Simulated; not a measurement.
# O8Se4H4, r2SCAN: a self-consistent calculation at fixed positions

Program: an electronic-structure code (development build), plane waves with its own PAW datasets. The cell is a known structure type with other elements put in, at an estimated volume. It was generated, and needn't be a real material.

## Input

Lengths are in Å, energies in eV and positions fractional. Keys for the starting density, mixing and convergence are left out.

```yaml
crystal:
  lattice:
    - [6.362204, 0.0, 0.0]
    - [0.0, 7.181577, 0.0]
    - [-2.830886, 0.0, 5.855984]
  atoms:
    - { symbol: O, position: [0.32166, 0.60414, 0.17738] }
    - { symbol: O, position: [0.67834, 0.10414, 0.32262] }
    - { symbol: O, position: [0.67834, 0.39586, 0.82262] }
    - { symbol: O, position: [0.32166, 0.89586, 0.67738] }
    - { symbol: O, position: [0.16915, 0.39502, 0.79864] }
    - { symbol: O, position: [0.83085, 0.89502, 0.70136] }
    - { symbol: O, position: [0.83085, 0.60498, 0.20136] }
    - { symbol: O, position: [0.16915, 0.10498, 0.29864] }
    - { symbol: Se, position: [0.3555, 0.50286, 0.9999] }
    - { symbol: Se, position: [0.6445, 0.00286, 0.5001] }
    - { symbol: Se, position: [0.6445, 0.49714, 0.0001] }
    - { symbol: Se, position: [0.3555, 0.99714, 0.4999] }
    - { symbol: H, position: [0.997, 0.405, 0.812] }
    - { symbol: H, position: [0.003, 0.905, 0.688] }
    - { symbol: H, position: [0.003, 0.595, 0.188] }
    - { symbol: H, position: [0.997, 0.095, 0.312] }
kpoints:
  mp_grid: { grid: [3, 3, 3], shift: [0.5, 0.0, 0.0] }
magnetization:
  spin_polarized: false
scf:
  occupations: { method: fermi_dirac }
  lower_state_search: "off"
hamiltonian:
  pseudopotentials: { kind: paw }
  xc: r2scan
basis:
  ecutwfc: 500
```

## Result

- Free energy: -26483.5784 eV per cell, -1655.2236 eV per atom (its zero depends on the PAW datasets)
- Energy extrapolated to zero smearing: -26483.5389 eV per cell
- Valence electrons: 116
- k-points at the start of the run: 10
- Spin: not polarised

Electrons near each atom are the smooth valence density's integral over a sphere (radii in Å: O 0.95, Se 1.40, H 0.66). The spheres may overlap, only waves up to 11 Å⁻¹ are summed, and the values aren't ionic charges.

| Atom | Electrons |
|---|---|
| O 1 | 6.07 |
| O 2 | 6.07 |
| O 3 | 6.07 |
| O 4 | 6.07 |
| O 5 | 6.03 |
| O 6 | 6.03 |
| O 7 | 6.03 |
| O 8 | 6.03 |
| Se 9 | 19.06 |
| Se 10 | 19.06 |
| Se 11 | 19.06 |
| Se 12 | 19.06 |
| H 13 | 0.68 |
| H 14 | 0.68 |
| H 15 | 0.68 |
| H 16 | 0.68 |

Long-wave Fourier components of the smooth valence density, as its integral over the cell times exp(-iG·r), in electrons:

| h k l | d, Å | Re | Im |
|---|---|---|---|
| 1 0 0 | 5.728 | -30.3 | 0.00 |
| 0 1 1 | 4.538 | -65.1 | 0.00 |
| 0 1 -1 | 4.538 | -65.1 | 0.00 |
| 1 1 0 | 4.478 | 1.15 | 0.00 |
| 1 -1 0 | 4.478 | -1.15 | 0.00 |
| 1 1 -1 | 4.340 | 32.0 | 0.00 |
| 1 -1 -1 | 4.340 | 32.0 | 0.00 |
| 0 2 0 | 3.591 | 57.8 | 0.00 |
| 1 0 -2 | 3.241 | -27.9 | 0.00 |
| 1 1 1 | 3.086 | 27.0 | 0.00 |
| 1 -1 1 | 3.086 | 27.0 | 0.00 |
| 0 2 1 | 3.061 | -33.8 | 0.00 |
| 0 2 -1 | 3.061 | 33.8 | 0.00 |
| 1 2 0 | 3.042 | -25.9 | 0.00 |

This state isn't known to be the ground state.
